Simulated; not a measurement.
# Mg4Zn8, r2SCAN: a self-consistent calculation at fixed positions

Program: an electronic-structure code (development build), plane waves with its own PAW datasets. The cell is strained, with displaced atoms. It was generated, and needn't be a real material.

## Input

Lengths are in Å, energies in eV and positions fractional. Keys for the starting density, mixing and convergence are left out.

```yaml
crystal:
  lattice:
    - [2.554559, 4.430538, 0.00274]
    - [-2.570315, 4.439635, 0.004419]
    - [-0.002765, 0.006805, 8.423147]
  atoms:
    - { symbol: Mg, position: [0.329614, 0.340742, 0.079321] }
    - { symbol: Mg, position: [0.65169, 0.687004, 0.571261] }
    - { symbol: Mg, position: [0.311111, 0.403035, 0.470863] }
    - { symbol: Mg, position: [0.663184, 0.743553, 0.952368] }
    - { symbol: Zn, position: [0.957216, 0.951897, 0.973661] }
    - { symbol: Zn, position: [0.013221, 0.971111, 0.502131] }
    - { symbol: Zn, position: [0.317868, 0.841405, 0.285107] }
    - { symbol: Zn, position: [0.106359, 0.22933, 0.747942] }
    - { symbol: Zn, position: [0.778009, 0.393263, 0.278671] }
    - { symbol: Zn, position: [0.634667, 0.245459, 0.757414] }
    - { symbol: Zn, position: [0.870248, 0.841903, 0.271249] }
    - { symbol: Zn, position: [0.252251, 0.651849, 0.762447] }
kpoints:
  mp_grid: { grid: [4, 4, 2], shift: [0.0, 0.0, 0.5] }
magnetization:
  spin_polarized: false
scf:
  occupations: { method: fermi_dirac, width: 0.0451 }
  lower_state_search: "off"
hamiltonian:
  pseudopotentials: { kind: paw }
  xc: r2scan
basis:
  ecutwfc: 500
```

## Result

- Free energy: -34309.5076 eV per cell, -2859.1256 eV per atom (its zero depends on the PAW datasets)
- Energy extrapolated to zero smearing: -34309.4891 eV per cell
- Valence electrons: 136
- k-points at the start of the run: 16
- Spin: not polarised

Electrons near each atom are the smooth valence density's integral over a sphere (radii in Å: Mg 1.40, Zn 1.40). The spheres may overlap, only waves up to 11 Å⁻¹ are summed, and the values aren't ionic charges.

| Atom | Electrons |
|---|---|
| Mg 1 | 8.84 |
| Mg 2 | 8.99 |
| Mg 3 | 9.03 |
| Mg 4 | 9.04 |
| Zn 5 | 11.53 |
| Zn 6 | 11.65 |
| Zn 7 | 11.60 |
| Zn 8 | 11.45 |
| Zn 9 | 11.43 |
| Zn 10 | 11.81 |
| Zn 11 | 11.56 |
| Zn 12 | 11.86 |

Long-wave Fourier components of the smooth valence density, as its integral over the cell times exp(-iG·r), in electrons:

| h k l | d, Å | Re | Im |
|---|---|---|---|
| 0 0 1 | 8.423 | -5.41 | 3.18 |
| 0 1 0 | 4.444 | 3.56 | 7.84 |
| 1 1 0 | 4.435 | 19.7 | 6.57 |
| 1 0 0 | 4.431 | 9.15 | 0.04 |
| 0 0 2 | 4.212 | -14.1 | 9.77 |
| 0 1 1 | 3.933 | 15.1 | -4.32 |
| 0 1 -1 | 3.929 | -7.54 | 2.66 |
| 1 1 1 | 3.927 | -9.04 | 9.99 |
| 1 1 -1 | 3.922 | -3.71 | 4.97 |
| 1 0 1 | 3.922 | 4.85 | 1.59 |
| 1 0 -1 | 3.921 | -7.55 | 6.52 |
| 0 1 2 | 3.059 | 0.92 | 14.3 |
| 1 1 2 | 3.056 | -9.32 | 19.1 |
| 0 1 -2 | 3.055 | 14.7 | 2.94 |

This state isn't known to be the ground state.
